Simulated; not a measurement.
# Ba3Pb2Sb4, PBE: a self-consistent calculation at fixed positions

Program: an electronic-structure code (development build), plane waves with its own PAW datasets. The cell is a known structure type with other elements put in, then strained and with its atoms displaced. It was generated, and needn't be a real material.

## Input

Lengths are in Å, energies in eV and positions fractional. Keys for the starting density, mixing and convergence are left out.

```yaml
crystal:
  lattice:
    - [-0.010395, 4.759405, 0.00364]
    - [8.718563, -2.398747, 0.007351]
    - [2.83112, -0.011524, -6.966776]
  atoms:
    - { symbol: Ba, position: [0.139728, 0.283962, 0.404287] }
    - { symbol: Ba, position: [0.872899, 0.724461, 0.591517] }
    - { symbol: Ba, position: [0.99576, 0.998067, 0.011647] }
    - { symbol: Pb, position: [0.336019, 0.664608, 0.974288] }
    - { symbol: Pb, position: [0.671585, 0.342015, 0.018999] }
    - { symbol: Sb, position: [0.200911, 0.410392, 0.800868] }
    - { symbol: Sb, position: [0.79154, 0.588346, 0.199114] }
    - { symbol: Sb, position: [0.505269, 0.994241, 0.685326] }
    - { symbol: Sb, position: [0.499023, 0.009206, 0.306108] }
kpoints:
  mp_grid: { grid: [4, 3, 3], shift: [0.5, 0.5, 0.5] }
magnetization:
  spin_polarized: false
scf:
  occupations: { method: methfessel_paxton, width: 0.0925 }
  lower_state_search: "off"
hamiltonian:
  pseudopotentials: { kind: paw }
  xc: pbe
basis:
  ecutwfc: 420
```

## Result

- Free energy: -67603.0897 eV per cell, -7511.4544 eV per atom (its zero depends on the PAW datasets)
- Energy extrapolated to zero smearing: -67603.0887 eV per cell
- Valence electrons: 118
- k-points at the start of the run: 18
- Spin: not polarised

Electrons near each atom are the smooth valence density's integral over a sphere (radii in Å: Ba 1.40, Pb 1.40, Sb 1.40). The spheres may overlap, only waves up to 11 Å⁻¹ are summed, and the values aren't ionic charges.

| Atom | Electrons |
|---|---|
| Ba 1 | 7.40 |
| Ba 2 | 7.40 |
| Ba 3 | 7.46 |
| Pb 4 | 12.21 |
| Pb 5 | 12.23 |
| Sb 6 | 13.27 |
| Sb 7 | 13.27 |
| Sb 8 | 13.23 |
| Sb 9 | 13.25 |

Long-wave Fourier components of the smooth valence density, as its integral over the cell times exp(-iG·r), in electrons:

| h k l | d, Å | Re | Im |
|---|---|---|---|
| 0 1 0 | 8.076 | -3.86 | 0.07 |
| 0 0 1 | 6.970 | 17.4 | -0.51 |
| 0 1 1 | 6.655 | -18.4 | -0.54 |
| 1 -1 0 | 4.570 | -13.6 | 0.21 |
| 1 0 0 | 4.561 | -13.1 | 0.55 |
| 0 1 -1 | 4.505 | -19.7 | 0.74 |
| 0 2 1 | 4.255 | -16.2 | -0.77 |
| 0 2 0 | 4.038 | 18.6 | 0.60 |
| 1 -1 -1 | 4.026 | 20.0 | 1.04 |
| 1 0 1 | 4.014 | 17.7 | 0.67 |
| 0 1 2 | 3.753 | 5.58 | -1.49 |
| 1 0 -1 | 3.646 | -16.6 | 0.29 |
| 1 -1 1 | 3.646 | -17.3 | -0.66 |
| 1 -2 0 | 3.572 | -21.1 | -0.18 |

This state isn't known to be the ground state.
